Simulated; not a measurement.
# Mn2O4, PBE +U: a self-consistent calculation at fixed positions

Program: an electronic-structure code (development build), plane waves with its own PAW datasets. The cell is a known structure type with other elements put in, at an estimated volume. It was generated, and needn't be a real material.

## Input

Lengths are in Å, energies in eV and positions fractional. Keys for the starting density, mixing and convergence are left out.

```yaml
crystal:
  lattice:
    - [4.45553343, 0.0, 0.0]
    - [0.0, 4.45553343, 0.0]
    - [0.0, 0.0, 2.92885237]
  atoms:
    - { symbol: Mn, position: [0.0, 0.0, 0.0], spin: 3.0 }
    - { symbol: Mn, position: [0.5, 0.5, 0.5], spin: -3.0 }
    - { symbol: O, position: [0.304, 0.304, 0.0] }
    - { symbol: O, position: [0.696, 0.696, 0.0] }
    - { symbol: O, position: [0.804, 0.196, 0.5] }
    - { symbol: O, position: [0.196, 0.804, 0.5] }
kpoints:
  mp_grid: { grid: [4, 4, 6], shift: [0.5, 0.5, 0.5] }
magnetization:
  spin_polarized: true
scf:
  occupations: { method: gaussian, width: 0.0207 }
hamiltonian:
  pseudopotentials: { kind: paw }
  xc: pbe
  hubbard:
    projectors: all-electron-ortho-atomic
    sites: [{ species: Mn, l: d, u_eff: 3.49 }]
basis:
  ecutwfc: 420
```

## Result

- Free energy: -10062.7869 eV per cell, -1677.1311 eV per atom (its zero depends on the PAW datasets)
- Energy extrapolated to zero smearing: -10062.7869 eV per cell
- Valence electrons: 54
- k-points at the start of the run: 18
- Spin: collinear
- Total spin moment of the cell: about 0.0 μB

Electrons near each atom are the smooth valence density's integral over a sphere (radii in Å: Mn 1.40, O 0.95). The spheres may overlap, only waves up to 11 Å⁻¹ are summed, and the values aren't ionic charges. The spin moments are the program's own, from other spheres that don't overlap.

| Atom | Electrons | Spin moment, μB |
|---|---|---|
| Mn 1 | 15.56 | 2.60 |
| Mn 2 | 15.56 | -2.60 |
| O 3 | 5.71 | 0.00 |
| O 4 | 5.71 | 0.00 |
| O 5 | 5.71 | 0.00 |
| O 6 | 5.71 | 0.00 |

Long-wave Fourier components of the smooth valence density, as its integral over the cell times exp(-iG·r), in electrons:

| h k l | d, Å | Re | Im |
|---|---|---|---|
| 1 1 0 | 3.151 | 22.7 | 0.00 |
| 1 -1 0 | 3.151 | 22.7 | 0.00 |
| 0 1 1 | 2.447 | 12.6 | 0.00 |
| 0 1 -1 | 2.447 | 12.6 | 0.00 |
| 1 0 1 | 2.447 | 12.6 | 0.00 |
| 1 0 -1 | 2.447 | 12.6 | 0.00 |
| 0 2 0 | 2.228 | 5.80 | 0.00 |
| 2 0 0 | 2.228 | 5.80 | 0.00 |
| 1 1 1 | 2.145 | -11.8 | 0.00 |
| 1 1 -1 | 2.145 | -11.8 | 0.00 |
| 1 -1 1 | 2.145 | 11.8 | 0.00 |
| 1 -1 -1 | 2.145 | 11.8 | 0.00 |
| 1 2 0 | 1.993 | 7.14 | 0.00 |
| 1 -2 0 | 1.993 | -7.14 | 0.00 |

This state isn't known to be the ground state.
